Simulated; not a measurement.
# Os4Sb8, PBE: a self-consistent calculation at fixed positions

Program: an electronic-structure code (development build), plane waves with its own PAW datasets. The cell is strained, with displaced atoms. It was generated, and needn't be a real material.

## Input

Lengths are in Å, energies in eV and positions fractional. Keys for the starting density, mixing and convergence are left out.

```yaml
crystal:
  lattice:
    - [5.916265, -0.371901, -0.10235]
    - [-0.474605, 6.945931, 3.469863]
    - [-0.110463, 0.101322, 6.727996]
  atoms:
    - { symbol: Os, position: [0.017645, 0.042729, 0.968883] }
    - { symbol: Os, position: [0.984073, 0.0124, 0.538576] }
    - { symbol: Os, position: [0.479216, 0.496535, 0.010044] }
    - { symbol: Os, position: [0.503192, 0.527355, 0.501991] }
    - { symbol: Sb, position: [0.203452, 0.342174, 0.321565] }
    - { symbol: Sb, position: [0.195164, 0.361364, 0.83807] }
    - { symbol: Sb, position: [0.811042, 0.653832, 0.199187] }
    - { symbol: Sb, position: [0.82723, 0.684437, 0.622761] }
    - { symbol: Sb, position: [0.703243, 0.112791, 0.202465] }
    - { symbol: Sb, position: [0.697173, 0.146291, 0.716428] }
    - { symbol: Sb, position: [0.324525, 0.846701, 0.315017] }
    - { symbol: Sb, position: [0.319754, 0.836128, 0.838808] }
kpoints:
  mp_grid: { grid: [3, 3, 3], shift: [0.5, 0.0, 0.5] }
magnetization:
  spin_polarized: false
scf:
  occupations: { method: fermi_dirac }
  lower_state_search: "off"
hamiltonian:
  pseudopotentials: { kind: paw }
  xc: pbe
basis:
  ecutwfc: 420
```

## Result

- Free energy: -97408.6549 eV per cell, -8117.3879 eV per atom (its zero depends on the PAW datasets)
- Energy extrapolated to zero smearing: -97408.5473 eV per cell
- Valence electrons: 184
- k-points at the start of the run: 14
- Spin: not polarised

Electrons near each atom are the smooth valence density's integral over a sphere (radii in Å: Os 1.40, Sb 1.40). The spheres may overlap, only waves up to 11 Å⁻¹ are summed, and the values aren't ionic charges.

| Atom | Electrons |
|---|---|
| Os 1 | 15.09 |
| Os 2 | 15.05 |
| Os 3 | 15.00 |
| Os 4 | 15.06 |
| Sb 5 | 13.34 |
| Sb 6 | 13.56 |
| Sb 7 | 13.21 |
| Sb 8 | 13.39 |
| Sb 9 | 13.20 |
| Sb 10 | 13.27 |
| Sb 11 | 13.18 |
| Sb 12 | 13.12 |

Long-wave Fourier components of the smooth valence density, as its integral over the cell times exp(-iG·r), in electrons:

| h k l | d, Å | Re | Im |
|---|---|---|---|
| 0 1 0 | 6.853 | 3.50 | 2.09 |
| 0 1 1 | 6.102 | 5.23 | -3.08 |
| 0 0 1 | 5.972 | -1.10 | 0.87 |
| 1 0 0 | 5.881 | -0.34 | -1.40 |
| 1 -1 0 | 4.760 | 32.9 | 14.9 |
| 1 -1 -1 | 4.421 | -2.84 | 3.81 |
| 1 0 1 | 4.245 | -0.82 | -3.53 |
| 1 1 0 | 4.215 | 25.4 | 1.23 |
| 1 0 -1 | 4.137 | -3.70 | -15.1 |
| 1 1 1 | 4.070 | 1.32 | 8.55 |
| 0 2 1 | 3.828 | 2.68 | 3.81 |
| 0 1 -1 | 3.732 | -1.86 | -12.8 |
| 0 2 0 | 3.427 | 14.2 | -9.06 |
| 1 -2 -1 | 3.401 | -6.69 | -3.82 |

This state isn't known to be the ground state.
